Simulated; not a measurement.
# Ge2Ni2Pr, PBE +U: a self-consistent calculation at fixed positions

Program: an electronic-structure code (development build), plane waves with its own PAW datasets. The cell matches entry 1526936 of the Crystallography Open Database, at 1.010 times its volume per atom.

## Input

Lengths are in Å, energies in eV and positions fractional. Keys for the starting density, mixing and convergence are left out.

```yaml
crystal:
  lattice:
    - [-2.07209608, 2.07209608, 4.93188969]
    - [2.07209608, -2.07209608, 4.93188969]
    - [2.07209608, 2.07209608, -4.93188969]
  atoms:
    - { symbol: Ge, position: [0.369, 0.369, 0.0], spin: 0.0 }
    - { symbol: Ge, position: [0.631, 0.631, 0.0], spin: 0.0 }
    - { symbol: Ni, position: [0.25, 0.75, 0.5], spin: 2.0 }
    - { symbol: Ni, position: [0.75, 0.25, 0.5], spin: -2.0 }
    - { symbol: Pr, position: [0.0, 0.0, 0.0], spin: 2.0 }
kpoints:
  mp_grid: { grid: [5, 5, 6], shift: [0.5, 0.5, 0.5] }
magnetization:
  spin_polarized: true
scf:
  occupations: { method: gaussian, width: 0.0241 }
hamiltonian:
  pseudopotentials: { kind: paw }
  xc: pbe
  hubbard:
    projectors: all-electron-ortho-atomic
    sites:
      - { species: Ni, l: d, u_eff: 2.33 }
      - { species: Pr, l: f, u_eff: 5.25 }
basis:
  ecutwfc: 420
```

## Result

- Free energy: -27204.4424 eV per cell, -5440.8885 eV per atom (its zero depends on the PAW datasets)
- Energy extrapolated to zero smearing: -27204.4423 eV per cell
- Valence electrons: 77
- k-points at the start of the run: 45
- Spin: collinear
- Total spin moment of the cell: about 2.2 μB

Electrons near each atom are the smooth valence density's integral over a sphere (radii in Å: Ge 1.40, Ni 1.38, Pr 1.40). The spheres may overlap, only waves up to 11 Å⁻¹ are summed, and the values aren't ionic charges. The spin moments are the program's own, from other spheres that don't overlap.

| Atom | Electrons | Spin moment, μB |
|---|---|---|
| Ge 1 | 13.24 | 0.00 |
| Ge 2 | 13.24 | 0.00 |
| Ni 3 | 17.86 | 0.02 |
| Ni 4 | 17.86 | 0.02 |
| Pr 5 | 10.52 | 2.03 |

Long-wave Fourier components of the smooth valence density, as its integral over the cell times exp(-iG·r), in electrons:

| h k l | d, Å | Re | Im |
|---|---|---|---|
| 1 1 -1 | 4.932 | -24.9 | 0.00 |
| 0 1 -1 | 3.821 | -7.43 | 0.00 |
| 0 1 0 | 3.821 | -7.42 | 0.00 |
| 1 0 0 | 3.821 | -7.42 | 0.00 |
| 1 0 -1 | 3.821 | -7.43 | 0.00 |
| 0 0 1 | 2.930 | -2.66 | 0.00 |
| 1 -1 0 | 2.930 | -2.63 | 0.00 |
| 1 2 -2 | 2.576 | 18.1 | 0.00 |
| 1 2 -1 | 2.576 | 18.1 | 0.00 |
| 2 1 -1 | 2.576 | 18.1 | 0.00 |
| 2 1 -2 | 2.576 | 18.1 | 0.00 |
| 0 2 -1 | 2.519 | 27.7 | 0.00 |
| 1 1 0 | 2.519 | 27.7 | 0.00 |
| 1 1 -2 | 2.519 | 27.7 | 0.00 |

This state isn't known to be the ground state. An open f shell has many self-consistent states, and a run often ends in a higher one.
